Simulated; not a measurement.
# Ag2La2Sb4, PBE: a self-consistent calculation at fixed positions

Program: an electronic-structure code (development build), plane waves with its own PAW datasets. The cell is strained, with displaced atoms. It was generated, and needn't be a real material.

## Input

Lengths are in Å, energies in eV and positions fractional. Keys for the starting density, mixing and convergence are left out.

```yaml
crystal:
  lattice:
    - [4.39352, -0.008795, -0.012208]
    - [-0.008795, 4.418178, -0.00689]
    - [-0.030209, -0.01705, 10.907217]
  atoms:
    - { symbol: Ag, position: [0.656441, 0.211361, 0.981467] }
    - { symbol: Ag, position: [0.180764, 0.796904, 0.985895] }
    - { symbol: La, position: [0.206868, 0.249402, 0.762215] }
    - { symbol: La, position: [0.721245, 0.772292, 0.230198] }
    - { symbol: Sb, position: [0.248965, 0.286356, 0.315148] }
    - { symbol: Sb, position: [0.74706, 0.735887, 0.682049] }
    - { symbol: Sb, position: [0.736267, 0.249667, 0.480261] }
    - { symbol: Sb, position: [0.256001, 0.781404, 0.508696] }
kpoints:
  mp_grid: { grid: [4, 4, 2], shift: [0.0, 0.0, 0.0] }
magnetization:
  spin_polarized: false
scf:
  occupations: { method: fermi_dirac, width: 0.011 }
  lower_state_search: "off"
hamiltonian:
  pseudopotentials: { kind: paw }
  xc: pbe
basis:
  ecutwfc: 420
```

## Result

- Free energy: -53619.5057 eV per cell, -6702.4382 eV per atom (its zero depends on the PAW datasets)
- Energy extrapolated to zero smearing: -53619.5044 eV per cell
- Valence electrons: 120
- k-points at the start of the run: 20
- Spin: not polarised

Electrons near each atom are the smooth valence density's integral over a sphere (radii in Å: Ag 1.40, La 1.40, Sb 1.40). The spheres may overlap, only waves up to 11 Å⁻¹ are summed, and the values aren't ionic charges.

| Atom | Electrons |
|---|---|
| Ag 1 | 17.99 |
| Ag 2 | 17.98 |
| La 3 | 8.25 |
| La 4 | 8.22 |
| Sb 5 | 13.30 |
| Sb 6 | 13.27 |
| Sb 7 | 13.22 |
| Sb 8 | 13.20 |

Long-wave Fourier components of the smooth valence density, as its integral over the cell times exp(-iG·r), in electrons:

| h k l | d, Å | Re | Im |
|---|---|---|---|
| 0 0 1 | 10.907 | -1.45 | 2.73 |
| 0 0 2 | 5.454 | 25.0 | 7.47 |
| 0 1 0 | 4.418 | 7.88 | -0.27 |
| 1 0 0 | 4.393 | -3.03 | -1.08 |
| 0 1 -1 | 4.099 | 16.7 | -1.54 |
| 0 1 1 | 4.090 | -2.06 | 1.48 |
| 1 0 -1 | 4.083 | 6.19 | -3.12 |
| 1 0 1 | 4.067 | -7.39 | 1.17 |
| 0 0 3 | 3.636 | 24.1 | 6.89 |
| 0 1 -2 | 3.438 | -9.87 | 0.12 |
| 1 0 -2 | 3.431 | -15.8 | -0.80 |
| 0 1 2 | 3.428 | 31.0 | 0.41 |
| 1 0 2 | 3.412 | 9.15 | -1.51 |
| 1 -1 0 | 3.122 | -13.9 | -11.3 |

This state isn't known to be the ground state.
